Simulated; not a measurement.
# Ti2O2, a composed functional: a self-consistent calculation at fixed positions

Program: an electronic-structure code (development build), plane waves with its own PAW datasets. The cell is a known structure type with other elements put in, at an estimated volume. It was generated, and needn't be a real material.

## Input

Lengths are in Å, energies in eV and positions fractional. Keys for the starting density, mixing and convergence are left out.

```yaml
crystal:
  lattice:
    - [1.639906, 2.840396, 0.0]
    - [-1.639906, 2.840396, 0.0]
    - [0.0, 0.0, 5.24859]
  atoms:
    - { symbol: Ti, position: [0.3333, 0.3334, 0.0], spin: 1.0 }
    - { symbol: Ti, position: [0.6666, 0.6667, 0.5], spin: 1.0 }
    - { symbol: O, position: [0.3333, 0.3334, 0.3819] }
    - { symbol: O, position: [0.6666, 0.6667, 0.8819] }
kpoints:
  mp_grid: { grid: [6, 6, 4], shift: [0, 0, 0] }
magnetization:
  spin_polarized: true
scf:
  occupations: { method: fermi_dirac }
hamiltonian:
  pseudopotentials: { kind: paw }
  xc: { preset: r2scan0, exx: 0.247 }
basis:
  ecutwfc: 500
```

## Result

- Free energy: -6145.9777 eV per cell, -1536.4944 eV per atom (its zero depends on the PAW datasets)
- Energy extrapolated to zero smearing: -6145.9766 eV per cell
- Valence electrons: 36
- k-points at the start of the run: 39
- Spin: collinear
- Total spin moment of the cell: about 4.0 μB

Electrons near each atom are the smooth valence density's integral over a sphere (radii in Å: Ti 1.40, O 0.95). The spheres may overlap, only waves up to 11 Å⁻¹ are summed, and the values aren't ionic charges. The spin moments are the program's own, from other spheres that don't overlap.

| Atom | Electrons | Spin moment, μB |
|---|---|---|
| Ti 1 | 11.42 | 1.00 |
| Ti 2 | 11.42 | 1.00 |
| O 3 | 5.89 | 0.12 |
| O 4 | 5.89 | 0.12 |

Long-wave Fourier components of the smooth valence density, as its integral over the cell times exp(-iG·r), in electrons:

| h k l | d, Å | Re | Im |
|---|---|---|---|
| 0 1 0 | 2.840 | -11.3 | -0.07 |
| 1 0 0 | 2.840 | -11.3 | 0.07 |
| 1 1 0 | 2.840 | -11.2 | 0.00 |
| 0 0 2 | 2.624 | 13.8 | 8.16 |
| 0 1 1 | 2.498 | -4.70 | -5.65 |
| 0 1 -1 | 2.498 | 4.63 | -5.84 |
| 1 0 1 | 2.498 | -4.63 | -5.84 |
| 1 0 -1 | 2.498 | 4.70 | -5.65 |
| 1 1 1 | 2.498 | 4.68 | 5.74 |
| 1 1 -1 | 2.498 | -4.68 | 5.74 |
| 0 1 2 | 1.927 | -4.83 | -2.91 |
| 0 1 -2 | 1.927 | -5.03 | 2.93 |
| 1 0 2 | 1.927 | -5.03 | -2.93 |
| 1 0 -2 | 1.927 | -4.83 | 2.91 |

This state isn't known to be the ground state. A hybrid can settle in a wrong state on a partly filled d or f shell, so these values are doubtful.
